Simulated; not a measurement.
# TbRu3B2, PBE +U: a self-consistent calculation at fixed positions

Program: an electronic-structure code (development build), plane waves with its own PAW datasets. The cell matches entry 1510821 of the Crystallography Open Database, at 1.007 times its volume per atom.

## Input

Lengths are in Å, energies in eV and positions fractional. Keys for the starting density, mixing and convergence are left out.

```yaml
crystal:
  lattice:
    - [5.50825955, 0.0, 0.0]
    - [-2.75412977, 4.77029311, 0.0]
    - [0.0, 0.0, 3.01726319]
  atoms:
    - { symbol: Tb, position: [0.0, 0.0, 0.0] }
    - { symbol: Ru, position: [0.5, 0.0, 0.5] }
    - { symbol: Ru, position: [0.5, 0.5, 0.5] }
    - { symbol: Ru, position: [0.0, 0.5, 0.5] }
    - { symbol: B, position: [0.3333, 0.6667, 0.0] }
    - { symbol: B, position: [0.6666, 0.3333, 0.0] }
kpoints:
  mp_grid: { grid: [4, 4, 6], shift: [0.0, 0.0, 0.0] }
magnetization:
  spin_polarized: true
scf:
  occupations: { method: gaussian, width: 0.0821 }
hamiltonian:
  pseudopotentials: { kind: paw }
  xc: pbe
  hubbard:
    projectors: all-electron-ortho-atomic
    sites:
      - { species: Ru, l: d, u_eff: 1.22 }
      - { species: Tb, l: f, u_eff: 6.99 }
basis:
  ecutwfc: 420
```

## Result

- Free energy: -27890.3406 eV per cell, -4648.3901 eV per atom (its zero depends on the PAW datasets)
- Energy extrapolated to zero smearing: -27890.3336 eV per cell
- Valence electrons: 73
- k-points at the start of the run: 52 (the crystal's symmetry wasn't imposed)
- Spin: collinear
- Total spin moment of the cell: about 5.8 μB

Electrons near each atom are the smooth valence density's integral over a sphere (radii in Å: Tb 1.40, Ru 1.40, B 1.15). The spheres may overlap, only waves up to 11 Å⁻¹ are summed, and the values aren't ionic charges. The spin moments are the program's own, from other spheres that don't overlap.

| Atom | Electrons | Spin moment, μB |
|---|---|---|
| Tb 1 | 16.79 | 6.09 |
| Ru 2 | 15.54 | -0.10 |
| Ru 3 | 15.53 | -0.10 |
| Ru 4 | 15.53 | -0.10 |
| B 5 | 3.14 | 0.00 |
| B 6 | 3.14 | 0.00 |

Long-wave Fourier components of the smooth valence density, as its integral over the cell times exp(-iG·r), in electrons:

| h k l | d, Å | Re | Im |
|---|---|---|---|
| 0 1 0 | 4.770 | -0.08 | 0.00 |
| 1 0 0 | 4.770 | -0.09 | 0.00 |
| 1 -1 0 | 4.770 | -0.09 | 0.00 |
| 0 0 1 | 3.017 | -14.8 | 0.00 |
| 1 1 0 | 2.754 | 3.97 | 0.00 |
| 1 -2 0 | 2.754 | 3.97 | 0.00 |
| 2 -1 0 | 2.754 | 3.97 | 0.00 |
| 0 1 1 | 2.550 | 17.1 | 0.00 |
| 0 1 -1 | 2.550 | 17.1 | 0.00 |
| 1 0 1 | 2.550 | 17.1 | 0.00 |
| 1 0 -1 | 2.550 | 17.1 | 0.00 |
| 1 -1 1 | 2.550 | 17.1 | 0.00 |
| 1 -1 -1 | 2.550 | 17.1 | 0.00 |
| 0 2 0 | 2.385 | 30.8 | 0.00 |

This state isn't known to be the ground state. An open f shell has many self-consistent states, and a run often ends in a higher one.
